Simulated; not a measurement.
# In2Co3S2, a composed functional: a self-consistent calculation at fixed positions

Program: an electronic-structure code (development build), plane waves with its own PAW datasets. The cell is a slab in vacuum. It was generated, and needn't be a real material.

## Input

Lengths are in Å, energies in eV and positions fractional. Keys for the starting density, mixing and convergence are left out.

```yaml
crystal:
  lattice:
    - [5.106023, 0.0, 0.0]
    - [-2.612162, 4.730393, 0.0]
    - [0.0, 0.0, 20.13798242]
  atoms:
    - { symbol: In, position: [0.195767, 0.759938, 0.54513997] }
    - { symbol: Co, position: [0.067796, 0.42737, 0.42208796] }
    - { symbol: Co, position: [0.55503, 0.959117, 0.42400331] }
    - { symbol: Co, position: [0.050082, 0.940342, 0.4259797] }
    - { symbol: S, position: [0.890114, 0.105322, 0.50001069] }
    - { symbol: S, position: [0.540413, 0.443644, 0.57791204] }
    - { symbol: In, position: [0.561474, 0.448303, 0.42660553] }
kpoints:
  mp_grid: { grid: [4, 4, 1], shift: [0.0, 0.0, 0.0] }
magnetization:
  spin_polarized: false
scf:
  occupations: { method: fermi_dirac, width: 0.0891 }
  lower_state_search: "off"
hamiltonian:
  pseudopotentials: { kind: paw }
  xc: { exchange: r2scan, correlation: pbesol }
efield:
  axis: 3
  dipole_correction: true
  amplitude: -0.11
basis:
  ecutwfc: 500
```

## Result

- Free energy: -28461.9127 eV per cell, -4065.9875 eV per atom (its zero depends on the PAW datasets)
- Energy extrapolated to zero smearing: -28461.8088 eV per cell
- Valence electrons: 89
- k-points at the start of the run: 10
- Spin: not polarised

Electrons near each atom are the smooth valence density's integral over a sphere (radii in Å: In 1.40, Co 1.39, S 1.32). The spheres may overlap, only waves up to 11 Å⁻¹ are summed, and the values aren't ionic charges.

| Atom | Electrons |
|---|---|
| In 1 | 11.13 |
| Co 2 | 16.71 |
| Co 3 | 16.72 |
| Co 4 | 16.81 |
| S 5 | 5.60 |
| S 6 | 5.05 |
| In 7 | 11.58 |

Long-wave Fourier components of the smooth valence density, as its integral over the cell times exp(-iG·r), in electrons:

| h k l | d, Å | Re | Im |
|---|---|---|---|
| 0 0 1 | 20.138 | -79.8 | -22.5 |
| 0 0 2 | 10.069 | 54.9 | 38.8 |
| 0 0 3 | 6.713 | -21.8 | -44.8 |
| 0 0 4 | 5.035 | -10.7 | 39.4 |
| 0 1 0 | 4.730 | 5.14 | 5.23 |
| 0 1 1 | 4.605 | -7.46 | -9.19 |
| 0 1 -1 | 4.605 | -2.76 | -1.06 |
| 1 -1 0 | 4.517 | -7.15 | 1.65 |
| 1 0 0 | 4.470 | 6.67 | -7.36 |
| 1 -1 1 | 4.407 | 11.1 | -0.79 |
| 1 -1 -1 | 4.407 | 2.47 | -2.21 |
| 1 0 1 | 4.364 | -5.41 | 3.71 |
| 1 0 -1 | 4.364 | -7.53 | 10.1 |
| 0 1 2 | 4.282 | 9.26 | 11.8 |

This state isn't known to be the ground state.
